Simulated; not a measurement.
# O8Mn2W2, PBE +U: a self-consistent calculation at fixed positions

Program: an electronic-structure code (development build), plane waves with its own PAW datasets. The cell is strained, with displaced atoms. It was generated, and needn't be a real material.

## Input

Lengths are in Å, energies in eV and positions fractional. Keys for the starting density, mixing and convergence are left out.

```yaml
crystal:
  lattice:
    - [4.805733, -0.028106, 0.021273]
    - [-0.033587, 6.018685, 0.046708]
    - [0.098037, 0.039852, 5.119335]
  atoms:
    - { symbol: O, position: [0.252599, 0.407415, 0.137941] }
    - { symbol: O, position: [0.739779, 0.390552, 0.363092] }
    - { symbol: O, position: [0.714687, 0.609586, 0.858703] }
    - { symbol: O, position: [0.251311, 0.630307, 0.609969] }
    - { symbol: O, position: [0.189929, 0.110775, 0.571841] }
    - { symbol: O, position: [0.773172, 0.09041, 0.922677] }
    - { symbol: O, position: [0.809783, 0.917699, 0.417577] }
    - { symbol: O, position: [0.216679, 0.934286, 0.044493] }
    - { symbol: Mn, position: [0.477094, 0.685482, 0.273654], spin: 4.5 }
    - { symbol: Mn, position: [0.506624, 0.345319, 0.707523], spin: -4.5 }
    - { symbol: W, position: [0.981671, 0.155854, 0.237972], spin: 1.0 }
    - { symbol: W, position: [0.994288, 0.82179, 0.726038], spin: -1.0 }
kpoints:
  mp_grid: { grid: [4, 3, 4], shift: [0.5, 0.0, 0.0] }
magnetization:
  spin_polarized: true
scf:
  occupations: { method: gaussian, width: 0.0571 }
hamiltonian:
  pseudopotentials: { kind: paw }
  xc: pbe
  hubbard:
    projectors: all-electron-ortho-atomic
    sites:
      - { species: Mn, l: d, u_eff: 2.31 }
      - { species: W, l: d, u_eff: 3.86 }
basis:
  ecutwfc: 420
```

## Result

- Free energy: -33098.0080 eV per cell, -2758.1673 eV per atom (its zero depends on the PAW datasets)
- Energy extrapolated to zero smearing: -33098.0080 eV per cell
- Valence electrons: 106
- k-points at the start of the run: 24
- Spin: collinear
- Total spin moment of the cell: about 0.0 μB

Electrons near each atom are the smooth valence density's integral over a sphere (radii in Å: O 0.95, Mn 1.40, W 1.40). The spheres may overlap, only waves up to 11 Å⁻¹ are summed, and the values aren't ionic charges. The spin moments are the program's own, from other spheres that don't overlap.

| Atom | Electrons | Spin moment, μB |
|---|---|---|
| O 1 | 5.61 | 0.01 |
| O 2 | 5.69 | 0.02 |
| O 3 | 5.66 | 0.03 |
| O 4 | 5.80 | -0.01 |
| O 5 | 5.73 | 0.01 |
| O 6 | 5.71 | 0.00 |
| O 7 | 5.89 | 0.00 |
| O 8 | 5.71 | 0.01 |
| Mn 9 | 14.02 | 4.03 |
| Mn 10 | 14.07 | -4.01 |
| W 11 | 13.01 | -0.02 |
| W 12 | 13.01 | -0.02 |

Long-wave Fourier components of the smooth valence density, as its integral over the cell times exp(-iG·r), in electrons:

| h k l | d, Å | Re | Im |
|---|---|---|---|
| 0 1 0 | 6.018 | 0.32 | 1.30 |
| 0 0 1 | 5.118 | -6.30 | -0.31 |
| 1 0 0 | 4.804 | -0.35 | 0.13 |
| 0 1 1 | 3.929 | 2.64 | -2.65 |
| 0 1 -1 | 3.869 | 3.57 | 0.60 |
| 1 -1 0 | 3.776 | 22.6 | 2.23 |
| 1 1 0 | 3.733 | 27.9 | 0.11 |
| 1 0 1 | 3.545 | 0.46 | -0.06 |
| 1 0 -1 | 3.462 | 3.24 | 0.84 |
| 1 1 1 | 3.057 | -28.6 | -3.83 |
| 1 -1 1 | 3.051 | 27.4 | 4.67 |
| 1 -1 -1 | 3.026 | -33.4 | -0.94 |
| 0 2 0 | 3.009 | -6.63 | -0.52 |
| 1 1 -1 | 2.977 | 22.1 | -2.21 |

This state isn't known to be the ground state.
